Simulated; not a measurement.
# Rb2F6V2, r2SCAN: a self-consistent calculation at fixed positions

Program: an electronic-structure code (development build), plane waves with its own PAW datasets. The cell matches entry 4344528 of the Crystallography Open Database, at 1.040 times its volume per atom.

## Input

Lengths are in Å, energies in eV and positions fractional. Keys for the starting density, mixing and convergence are left out.

```yaml
crystal:
  lattice:
    - [4.23662936, 4.23662936, 0.0]
    - [4.23662936, -4.23662936, 0.0]
    - [0.0, 0.0, 4.23662936]
  symmetry: { detect: false, time_reversal: true }
  atoms:
    - { symbol: Rb, position: [0.0, 0.0, 0.0] }
    - { symbol: Rb, position: [0.5, 0.5, 0.0] }
    - { symbol: F, position: [0.0, 0.5, 0.0] }
    - { symbol: F, position: [0.5, 0.0, 0.0] }
    - { symbol: F, position: [0.25, 0.75, 0.5] }
    - { symbol: F, position: [0.75, 0.25, 0.5] }
    - { symbol: F, position: [0.25, 0.25, 0.5] }
    - { symbol: F, position: [0.75, 0.75, 0.5] }
    - { symbol: V, position: [0.0, 0.5, 0.5], spin: 2.0 }
    - { symbol: V, position: [0.5, 0.0, 0.5], spin: 2.0 }
kpoints:
  mp_grid: { grid: [3, 3, 4], shift: [0.0, 0.0, 0.0] }
magnetization:
  spin_polarized: true
scf:
  occupations: { method: gaussian, width: 0.1273 }
  lower_state_search: standard
hamiltonian:
  pseudopotentials: { kind: paw }
  xc: r2scan
basis:
  ecutwfc: 500
```

## Result

- Free energy: -17262.1317 eV per cell, -1726.2132 eV per atom (its zero depends on the PAW datasets)
- Energy extrapolated to zero smearing: -17262.1317 eV per cell
- Valence electrons: 86
- k-points at the start of the run: 19
- Spin: collinear
- Total spin moment of the cell: about 0.0 μB

Electrons near each atom are the smooth valence density's integral over a sphere (radii in Å: Rb 1.40, F 0.96, V 1.40). The spheres may overlap, only waves up to 11 Å⁻¹ are summed, and the values aren't ionic charges. The spin moments are the program's own, from other spheres that don't overlap.

| Atom | Electrons | Spin moment, μB |
|---|---|---|
| Rb 1 | 7.46 | 0.00 |
| Rb 2 | 7.46 | 0.00 |
| F 3 | 6.75 | 0.03 |
| F 4 | 6.75 | -0.03 |
| F 5 | 6.75 | 0.00 |
| F 6 | 6.75 | 0.00 |
| F 7 | 6.75 | 0.00 |
| F 8 | 6.75 | 0.00 |
| V 9 | 12.08 | 2.30 |
| V 10 | 12.08 | -2.30 |

Long-wave Fourier components of the smooth valence density, as its integral over the cell times exp(-iG·r), in electrons:

| h k l | d, Å | Re | Im |
|---|---|---|---|
| 0 0 1 | 4.237 | -20.9 | 0.00 |
| 1 1 0 | 4.237 | -21.0 | 0.00 |
| 1 -1 0 | 4.237 | -21.0 | 0.00 |
| 0 2 0 | 2.996 | 14.0 | 0.00 |
| 1 1 1 | 2.996 | 14.0 | 0.00 |
| 1 1 -1 | 2.996 | 14.0 | 0.00 |
| 1 -1 1 | 2.996 | 14.0 | 0.00 |
| 1 -1 -1 | 2.996 | 14.0 | 0.00 |
| 2 0 0 | 2.996 | 14.0 | 0.00 |
| 0 2 1 | 2.446 | 20.7 | 0.00 |
| 0 2 -1 | 2.446 | 20.7 | 0.00 |
| 2 0 1 | 2.446 | 20.7 | 0.00 |
| 2 0 -1 | 2.446 | 20.7 | 0.00 |
| 0 0 2 | 2.118 | 42.4 | 0.00 |

This state isn't known to be the ground state.
